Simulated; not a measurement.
# Ti2Sb2, r2SCAN +U: a self-consistent calculation at fixed positions

Program: an electronic-structure code (development build), plane waves with its own PAW datasets. The cell is a known structure type with other elements put in, at an estimated volume. It was generated, and needn't be a real material.

## Input

Lengths are in Å, energies in eV and positions fractional. Keys for the starting density, mixing and convergence are left out.

```yaml
crystal:
  lattice:
    - [2.88088744, 2.88088744, 0.0]
    - [-2.88088744, 2.88088744, 0.0]
    - [0.0, 0.0, 5.76177488]
  atoms:
    - { symbol: Ti, position: [0.0, 0.0, 0.0], spin: 1.0 }
    - { symbol: Ti, position: [0.5, 0.5, 0.5], spin: 1.0 }
    - { symbol: Sb, position: [0.0, 0.0, 0.5] }
    - { symbol: Sb, position: [0.5, 0.5, 0.0] }
kpoints:
  mp_grid: { grid: [5, 5, 3], shift: [0.0, 0.0, 0.5] }
magnetization:
  spin_polarized: true
scf:
  occupations: { method: fermi_dirac, width: 0.0157 }
hamiltonian:
  pseudopotentials: { kind: paw }
  xc: r2scan
  hubbard:
    projectors: all-electron-ortho-atomic
    sites: [{ species: Ti, l: d, u_eff: 5.53 }]
basis:
  ecutwfc: 500
```

## Result

- Free energy: -18001.9271 eV per cell, -4500.4818 eV per atom (its zero depends on the PAW datasets)
- Energy extrapolated to zero smearing: -18001.9270 eV per cell
- Valence electrons: 54
- k-points at the start of the run: 38 (the crystal's symmetry wasn't imposed)
- Spin: collinear
- Total spin moment of the cell: about 2.6 μB

Electrons near each atom are the smooth valence density's integral over a sphere (radii in Å: Ti 1.40, Sb 1.40). The spheres may overlap, only waves up to 11 Å⁻¹ are summed, and the values aren't ionic charges. The spin moments are the program's own, from other spheres that don't overlap.

| Atom | Electrons | Spin moment, μB |
|---|---|---|
| Ti 1 | 10.60 | 1.48 |
| Ti 2 | 10.60 | 1.48 |
| Sb 3 | 13.39 | -0.20 |
| Sb 4 | 13.39 | -0.20 |

Long-wave Fourier components of the smooth valence density, as the integral over the cell of the density times exp(-iG·r), in electrons:

| h k l | d, Å | Re | Im |
|---|---|---|---|
| 0 1 1 | 3.327 | -3.83 | 0.00 |
| 0 1 -1 | 3.327 | -3.83 | 0.00 |
| 1 0 1 | 3.327 | -3.83 | 0.00 |
| 1 0 -1 | 3.327 | -3.83 | 0.00 |
| 0 0 2 | 2.881 | 31.1 | 0.00 |
| 1 1 0 | 2.881 | 31.3 | 0.00 |
| 1 -1 0 | 2.881 | 31.3 | 0.00 |
| 1 1 1 | 2.577 | -0.11 | 0.00 |
| 1 1 -1 | 2.577 | -0.11 | 0.00 |
| 1 -1 1 | 2.577 | 0.11 | 0.00 |
| 1 -1 -1 | 2.577 | 0.11 | 0.00 |
| 0 2 0 | 2.037 | 21.8 | 0.00 |
| 1 1 2 | 2.037 | 21.9 | 0.00 |
| 1 1 -2 | 2.037 | 21.9 | 0.00 |

This state isn't known to be the ground state.
